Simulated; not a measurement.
# Hg7Mn7, r2SCAN: a self-consistent calculation at fixed positions

Program: an electronic-structure code (development build), plane waves with its own PAW datasets. The cell is a slab in vacuum. It was generated, and needn't be a real material.

## Input

Lengths are in Å, energies in eV and positions fractional. Keys for the starting density, mixing and convergence are left out.

```yaml
crystal:
  lattice:
    - [3.372474, 0.0, 0.0]
    - [0.004877, 3.365057, 0.0]
    - [0.0, 0.0, 37.481654]
  atoms:
    - { symbol: Hg, position: [0.003251, 0.985833, 0.069848] }
    - { symbol: Hg, position: [0.012251, 0.075261, 0.158224] }
    - { symbol: Hg, position: [0.043099, 0.01326, 0.239085] }
    - { symbol: Hg, position: [0.045061, 0.924306, 0.326051] }
    - { symbol: Hg, position: [0.980501, 0.078351, 0.424136] }
    - { symbol: Hg, position: [0.936081, 0.122236, 0.509742] }
    - { symbol: Hg, position: [0.008227, 0.999899, 0.608353] }
    - { symbol: Mn, position: [0.510593, 0.481576, 0.016949] }
    - { symbol: Mn, position: [0.51379, 0.544513, 0.117662] }
    - { symbol: Mn, position: [0.554908, 0.566077, 0.208226] }
    - { symbol: Mn, position: [0.517471, 0.488081, 0.283928] }
    - { symbol: Mn, position: [0.515348, 0.511011, 0.373873] }
    - { symbol: Mn, position: [0.486733, 0.539306, 0.465871] }
    - { symbol: Mn, position: [0.48185, 0.58371, 0.553317] }
kpoints:
  mp_grid: { grid: [5, 5, 1], shift: [0.0, 0.0, 0.0] }
magnetization:
  spin_polarized: false
scf:
  occupations: { method: fermi_dirac }
  lower_state_search: "off"
hamiltonian:
  pseudopotentials: { kind: paw }
  xc: r2scan
basis:
  ecutwfc: 500
```

## Result

- Free energy: -124098.3683 eV per cell, -8864.1692 eV per atom (its zero depends on the PAW datasets)
- Energy extrapolated to zero smearing: -124097.7313 eV per cell
- Valence electrons: 245
- k-points at the start of the run: 13
- Spin: not polarised

Electrons near each atom are the smooth valence density's integral over a sphere (radii in Å: Hg 1.40, Mn 1.40). The spheres may overlap, only waves up to 11 Å⁻¹ are summed, and the values aren't ionic charges.

| Atom | Electrons |
|---|---|
| Hg 1 | 18.55 |
| Hg 2 | 18.65 |
| Hg 3 | 18.82 |
| Hg 4 | 18.65 |
| Hg 5 | 18.63 |
| Hg 6 | 18.67 |
| Hg 7 | 18.47 |
| Mn 8 | 13.72 |
| Mn 9 | 14.05 |
| Mn 10 | 14.30 |
| Mn 11 | 14.12 |
| Mn 12 | 13.94 |
| Mn 13 | 14.12 |
| Mn 14 | 13.95 |

Long-wave Fourier components of the smooth valence density, as its integral over the cell times exp(-iG·r), in electrons:

| h k l | d, Å | Re | Im |
|---|---|---|---|
| 0 0 1 | 37.482 | -44.6 | -108 |
| 0 0 2 | 18.741 | 23.2 | -32.8 |
| 0 0 3 | 12.494 | -17.6 | 0.64 |
| 0 0 4 | 9.370 | 4.41 | -22.2 |
| 0 0 5 | 7.496 | 6.87 | -11.2 |
| 0 0 6 | 6.247 | -6.82 | -0.94 |
| 0 0 7 | 5.354 | -0.24 | -14.5 |
| 0 0 8 | 4.685 | 8.55 | 3.70 |
| 0 0 9 | 4.165 | 0.36 | -3.20 |
| 0 0 10 | 3.748 | 4.35 | -25.9 |
| 0 0 11 | 3.407 | -10.8 | 17.5 |
| 1 0 0 | 3.373 | 16.9 | 3.06 |
| 0 1 0 | 3.365 | 12.9 | -1.31 |
| 1 0 1 | 3.359 | -11.6 | -4.87 |

This state isn't known to be the ground state.
